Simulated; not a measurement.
# O4Mn2, PBE: a self-consistent calculation at fixed positions

Program: an electronic-structure code (development build), plane waves with its own PAW datasets. The cell is a known structure type with other elements put in, at an estimated volume. It was generated, and needn't be a real material.

## Input

Lengths are in Å, energies in eV and positions fractional. Keys for the starting density, mixing and convergence are left out.

```yaml
crystal:
  lattice:
    - [4.562703, 0.0, 0.0]
    - [0.0, 4.562703, 0.0]
    - [0.0, 0.0, 3.107988]
  atoms:
    - { symbol: O, position: [0.3046, 0.3046, 0.0] }
    - { symbol: O, position: [0.1954, 0.8046, 0.5] }
    - { symbol: O, position: [0.6954, 0.6954, 0.0] }
    - { symbol: O, position: [0.8046, 0.1954, 0.5] }
    - { symbol: Mn, position: [0.0, 0.0, 0.0] }
    - { symbol: Mn, position: [0.5, 0.5, 0.5] }
kpoints:
  mp_grid: { grid: [4, 4, 6], shift: [0.0, 0.0, 0.0] }
magnetization:
  spin_polarized: false
scf:
  occupations: { method: cold, width: 0.1468 }
  lower_state_search: "off"
hamiltonian:
  pseudopotentials: { kind: paw }
  xc: pbe
basis:
  ecutwfc: 420
```

## Result

- Free energy: -10064.7286 eV per cell, -1677.4548 eV per atom (its zero depends on the PAW datasets)
- Energy extrapolated to zero smearing: -10064.7289 eV per cell
- Valence electrons: 54
- k-points at the start of the run: 24
- Spin: not polarised

Electrons near each atom are the smooth valence density's integral over a sphere (radii in Å: O 0.95, Mn 1.40). The spheres may overlap, only waves up to 11 Å⁻¹ are summed, and the values aren't ionic charges.

| Atom | Electrons |
|---|---|
| O 1 | 5.56 |
| O 2 | 5.56 |
| O 3 | 5.56 |
| O 4 | 5.56 |
| Mn 5 | 15.02 |
| Mn 6 | 15.02 |

Long-wave Fourier components of the smooth valence density, as its integral over the cell times exp(-iG·r), in electrons:

| h k l | d, Å | Re | Im |
|---|---|---|---|
| 1 1 0 | 3.226 | 23.3 | 0.00 |
| 1 -1 0 | 3.226 | 23.3 | 0.00 |
| 0 1 1 | 2.569 | 13.2 | 0.00 |
| 0 1 -1 | 2.569 | 13.2 | 0.00 |
| 1 0 1 | 2.569 | 13.2 | 0.00 |
| 1 0 -1 | 2.569 | 13.2 | 0.00 |
| 0 2 0 | 2.281 | 6.09 | 0.00 |
| 2 0 0 | 2.281 | 6.09 | 0.00 |
| 1 1 1 | 2.238 | -12.1 | 0.00 |
| 1 1 -1 | 2.238 | -12.1 | 0.00 |
| 1 -1 1 | 2.238 | 12.1 | 0.00 |
| 1 -1 -1 | 2.238 | 12.1 | 0.00 |
| 1 2 0 | 2.041 | 7.30 | 0.00 |
| 1 -2 0 | 2.041 | -7.30 | 0.00 |

This state isn't known to be the ground state.
